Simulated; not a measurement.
# Ru4Sr4Gd4, a composed functional +U: a self-consistent calculation at fixed positions

Program: an electronic-structure code (development build), plane waves with its own PAW datasets. The cell is a known structure type with other elements put in, at an estimated volume. It was generated, and needn't be a real material.

## Input

Lengths are in Å, energies in eV and positions fractional. Keys for the starting density, mixing and convergence are left out.

```yaml
crystal:
  lattice:
    - [8.09329, 0.0, 0.0]
    - [0.0, 4.93503, 0.0]
    - [0.0, 0.0, 9.153363]
  atoms:
    - { symbol: Ru, position: [0.2656, 0.25, 0.3937] }
    - { symbol: Ru, position: [0.2344, 0.75, 0.8937] }
    - { symbol: Ru, position: [0.7656, 0.25, 0.1063] }
    - { symbol: Ru, position: [0.7344, 0.75, 0.6063] }
    - { symbol: Sr, position: [0.0213, 0.25, 0.6785] }
    - { symbol: Sr, position: [0.4787, 0.75, 0.1785] }
    - { symbol: Sr, position: [0.5213, 0.25, 0.8215] }
    - { symbol: Sr, position: [0.9787, 0.75, 0.3215] }
    - { symbol: Gd, position: [0.1488, 0.25, 0.0737] }
    - { symbol: Gd, position: [0.3512, 0.75, 0.5737] }
    - { symbol: Gd, position: [0.6488, 0.25, 0.4263] }
    - { symbol: Gd, position: [0.8512, 0.75, 0.9263] }
kpoints:
  mp_grid: { grid: [3, 4, 2], shift: [0.5, 0.0, 0.5] }
magnetization:
  spin_polarized: false
scf:
  occupations: { method: fermi_dirac }
hamiltonian:
  pseudopotentials: { kind: paw }
  xc: { exchange: { slater: 0.36, b88: 0.64 }, correlation: vwn5 }
  hubbard:
    projectors: all-electron-ortho-atomic
    sites:
      - { species: Gd, l: f, u: 5.05, j: 0.98 }
      - { species: Ru, l: d, u: 3.0, j: 0.6 }
basis:
  ecutwfc: 420
```

## Result

- Free energy: -74955.4983 eV per cell, -6246.2915 eV per atom (its zero depends on the PAW datasets)
- Energy extrapolated to zero smearing: -74955.2762 eV per cell
- Valence electrons: 176
- k-points at the start of the run: 12 (the crystal's symmetry wasn't imposed)
- Spin: not polarised

Electrons near each atom are the smooth valence density's integral over a sphere (radii in Å: Ru 1.40, Sr 1.40, Gd 1.40). The spheres may overlap, only waves up to 11 Å⁻¹ are summed, and the values aren't ionic charges.

| Atom | Electrons |
|---|---|
| Ru 1 | 15.07 |
| Ru 2 | 15.07 |
| Ru 3 | 15.07 |
| Ru 4 | 15.07 |
| Sr 5 | 8.05 |
| Sr 6 | 8.05 |
| Sr 7 | 8.05 |
| Sr 8 | 8.05 |
| Gd 9 | 15.96 |
| Gd 10 | 15.97 |
| Gd 11 | 15.97 |
| Gd 12 | 15.96 |

Eigenvalues of the Hubbard occupation matrices (for one spin):

- Ru 1 4d: 0.78 0.81 0.81 0.82 0.82
- Ru 2 4d: 0.76 0.80 0.82 0.82 0.83
- Ru 3 4d: 0.76 0.80 0.82 0.82 0.83
- Ru 4 4d: 0.78 0.81 0.81 0.82 0.82
- Gd 9 4f: 0.00 0.00 0.00 0.95 0.97 0.99 0.99
- Gd 10 4f: 0.00 0.00 0.00 0.97 0.98 0.98 0.98
- Gd 11 4f: 0.00 0.00 0.00 0.97 0.98 0.98 0.98
- Gd 12 4f: 0.00 0.00 0.00 0.95 0.97 0.99 0.99

Long-wave Fourier components of the smooth valence density, as its integral over the cell times exp(-iG·r), in electrons:

| h k l | d, Å | Re | Im |
|---|---|---|---|
| 1 0 1 | 6.063 | 23.5 | 0.00 |
| 1 0 -1 | 6.063 | 23.5 | 0.00 |
| 0 0 2 | 4.577 | 28.6 | 0.00 |
| 0 1 1 | 4.344 | -32.0 | 0.00 |
| 0 1 -1 | 4.344 | 32.0 | 0.00 |
| 2 0 0 | 4.047 | -39.4 | 0.00 |
| 1 0 2 | 3.984 | 11.1 | 0.00 |
| 1 0 -2 | 3.984 | -11.1 | 0.00 |
| 1 1 1 | 3.827 | 1.92 | 0.00 |
| 1 1 -1 | 3.827 | 1.93 | 0.00 |
| 1 -1 1 | 3.827 | -1.92 | 0.00 |
| 1 -1 -1 | 3.827 | -1.93 | 0.00 |
| 2 0 1 | 3.701 | -10.0 | 0.00 |
| 2 0 -1 | 3.701 | 10.0 | 0.00 |

This state isn't known to be the ground state.
